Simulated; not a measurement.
# Li4Mo2Ho2, LDA +U: a self-consistent calculation at fixed positions

Program: an electronic-structure code (development build), plane waves with its own PAW datasets. The cell is a known structure type with other elements put in, at an estimated volume. It was generated, and needn't be a real material.

## Input

Lengths are in Å, energies in eV and positions fractional. Keys for the starting density, mixing and convergence are left out.

```yaml
crystal:
  lattice:
    - [4.62472241, 0.0, 0.0]
    - [-2.31236121, 4.00512662, 0.0]
    - [0.0, 0.0, 9.20509714]
  atoms:
    - { symbol: Li, position: [0.3333, 0.6667, 0.5808] }
    - { symbol: Li, position: [0.6666, 0.3333, 0.0808] }
    - { symbol: Li, position: [0.3333, 0.6667, 0.9192] }
    - { symbol: Li, position: [0.6667, 0.3334, 0.4192] }
    - { symbol: Mo, position: [0.0, 0.0, 0.25], spin: 2.0 }
    - { symbol: Mo, position: [0.0, 0.0, 0.75], spin: -2.0 }
    - { symbol: Ho, position: [0.3333, 0.6667, 0.25], spin: 4.0 }
    - { symbol: Ho, position: [0.6666, 0.3333, 0.75], spin: -4.0 }
  symmetry: { detect: false, time_reversal: true }
kpoints:
  mp_grid: { grid: [5, 5, 2], shift: [0.0, 0.0, 0.0] }
magnetization:
  spin_polarized: true
scf:
  occupations: { method: fermi_dirac }
  lower_state_search: "off"
hamiltonian:
  pseudopotentials: { kind: paw }
  xc: lda
  hubbard:
    projectors: all-electron-ortho-atomic
    sites:
      - { species: Ho, l: f, u: 5.38, j: 0.99 }
      - { species: Mo, l: d, u: 3.05, j: 0.77 }
basis:
  ecutwfc: 420
```

## Result

- Free energy: -32680.1783 eV per cell, -4085.0223 eV per atom (its zero depends on the PAW datasets)
- Energy extrapolated to zero smearing: -32680.1005 eV per cell
- Valence electrons: 82
- k-points at the start of the run: 26
- Spin: collinear
- Total spin moment of the cell: about 0.0 μB

Electrons near each atom are the smooth valence density's integral over a sphere (radii in Å: Li 1.40, Mo 1.40, Ho 1.40). The spheres may overlap, only waves up to 11 Å⁻¹ are summed, and the values aren't ionic charges. The spin moments are the program's own, from other spheres that don't overlap.

| Atom | Electrons | Spin moment, μB |
|---|---|---|
| Li 1 | 2.66 | -0.01 |
| Li 2 | 2.66 | 0.01 |
| Li 3 | 2.66 | -0.01 |
| Li 4 | 2.66 | 0.01 |
| Mo 5 | 12.67 | 1.32 |
| Mo 6 | 12.67 | -1.32 |
| Ho 7 | 19.11 | 4.10 |
| Ho 8 | 19.11 | -4.10 |

Long-wave Fourier components of the smooth valence density, as its integral over the cell times exp(-iG·r), in electrons:

| h k l | d, Å | Re | Im |
|---|---|---|---|
| 0 0 2 | 4.603 | -50.3 | 0.00 |
| 1 -1 0 | 4.005 | -0.27 | -0.01 |
| 1 0 0 | 4.005 | -0.27 | -0.01 |
| 0 1 0 | 4.005 | -0.26 | 0.00 |
| 1 -1 1 | 3.673 | 22.7 | 0.01 |
| 1 -1 -1 | 3.673 | -22.7 | -0.01 |
| 1 0 1 | 3.673 | -22.7 | -0.01 |
| 1 0 -1 | 3.673 | 22.7 | 0.01 |
| 0 1 1 | 3.673 | 22.7 | 0.00 |
| 0 1 -1 | 3.673 | -22.7 | 0.00 |
| 1 -1 2 | 3.021 | -3.96 | 0.00 |
| 1 -1 -2 | 3.021 | -3.96 | 0.00 |
| 1 0 2 | 3.021 | -3.96 | 0.01 |
| 1 0 -2 | 3.021 | -3.96 | 0.00 |

This state isn't known to be the ground state. An open f shell has many self-consistent states, and a run often ends in a higher one.
